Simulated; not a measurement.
# O6Cu3HfBa2, a composed functional: a self-consistent calculation at fixed positions

Program: an electronic-structure code (development build), plane waves with its own PAW datasets. The cell is a known structure type with other elements put in, then strained and with its atoms displaced. It was generated, and needn't be a real material.

## Input

Lengths are in Å, energies in eV and positions fractional. Keys for the starting density, mixing and convergence are left out.

```yaml
crystal:
  lattice:
    - [3.828047, 0.002054, 0.017123]
    - [0.002054, 3.742886, -0.006233]
    - [0.052801, -0.019221, 11.921608]
  atoms:
    - { symbol: O, position: [0.043388, 0.964946, 0.152329] }
    - { symbol: O, position: [0.001728, 0.039501, 0.842296] }
    - { symbol: Cu, position: [0.963859, 0.026528, 0.360967] }
    - { symbol: Cu, position: [0.026402, 0.998179, 0.641167] }
    - { symbol: Hf, position: [0.456173, 0.468447, 0.49526] }
    - { symbol: Ba, position: [0.557793, 0.469454, 0.178721] }
    - { symbol: Ba, position: [0.493457, 0.476129, 0.793869] }
    - { symbol: Cu, position: [0.954189, 0.970675, 0.98285] }
    - { symbol: O, position: [0.96852, 0.52673, 0.383325] }
    - { symbol: O, position: [0.52995, 0.965693, 0.366557] }
    - { symbol: O, position: [0.955931, 0.447208, 0.616561] }
    - { symbol: O, position: [0.509686, 0.007518, 0.613641] }
kpoints:
  mp_grid: { grid: [5, 5, 2], shift: [0.5, 0.5, 0.0] }
magnetization:
  spin_polarized: false
scf:
  occupations: { method: fermi_dirac }
  lower_state_search: "off"
hamiltonian:
  pseudopotentials: { kind: paw }
  xc:
    exchange: { pbe: { weight: 1.0, kappa: 0.738, mu: 0.2639 } }
    correlation: pbe
basis:
  ecutwfc: 420
```

## Result

- Free energy: -51111.8214 eV per cell, -4259.3185 eV per atom (its zero depends on the PAW datasets)
- Energy extrapolated to zero smearing: -51111.7839 eV per cell
- Valence electrons: 139
- k-points at the start of the run: 26
- Spin: not polarised

Electrons near each atom are the smooth valence density's integral over a sphere (radii in Å: O 0.95, Cu 1.40, Hf 1.40, Ba 1.40). The spheres may overlap, only waves up to 11 Å⁻¹ are summed, and the values aren't ionic charges.

| Atom | Electrons |
|---|---|
| O 1 | 5.60 |
| O 2 | 5.72 |
| Cu 3 | 19.89 |
| Cu 4 | 19.68 |
| Hf 5 | 23.69 |
| Ba 6 | 7.43 |
| Ba 7 | 7.45 |
| Cu 8 | 19.10 |
| O 9 | 5.73 |
| O 10 | 5.78 |
| O 11 | 5.77 |
| O 12 | 5.73 |

Long-wave Fourier components of the smooth valence density, as its integral over the cell times exp(-iG·r), in electrons:

| h k l | d, Å | Re | Im |
|---|---|---|---|
| 0 0 1 | 11.921 | -34.3 | 1.53 |
| 0 0 2 | 5.961 | 19.7 | 3.14 |
| 0 0 3 | 3.974 | 17.3 | 1.19 |
| 1 0 0 | 3.828 | 27.8 | 3.87 |
| 0 1 0 | 3.743 | 28.4 | -5.13 |
| 1 0 1 | 3.654 | 21.1 | 8.80 |
| 1 0 -1 | 3.635 | 11.2 | 3.84 |
| 0 1 -1 | 3.574 | 14.9 | 5.58 |
| 0 1 1 | 3.568 | 18.5 | 9.61 |
| 1 0 2 | 3.234 | -12.4 | 1.96 |
| 1 0 -2 | 3.208 | 0.74 | -3.79 |
| 0 1 -2 | 3.175 | -7.81 | -2.09 |
| 0 1 2 | 3.165 | -6.81 | 2.84 |
| 0 0 4 | 2.980 | -19.9 | 6.51 |

This state isn't known to be the ground state.
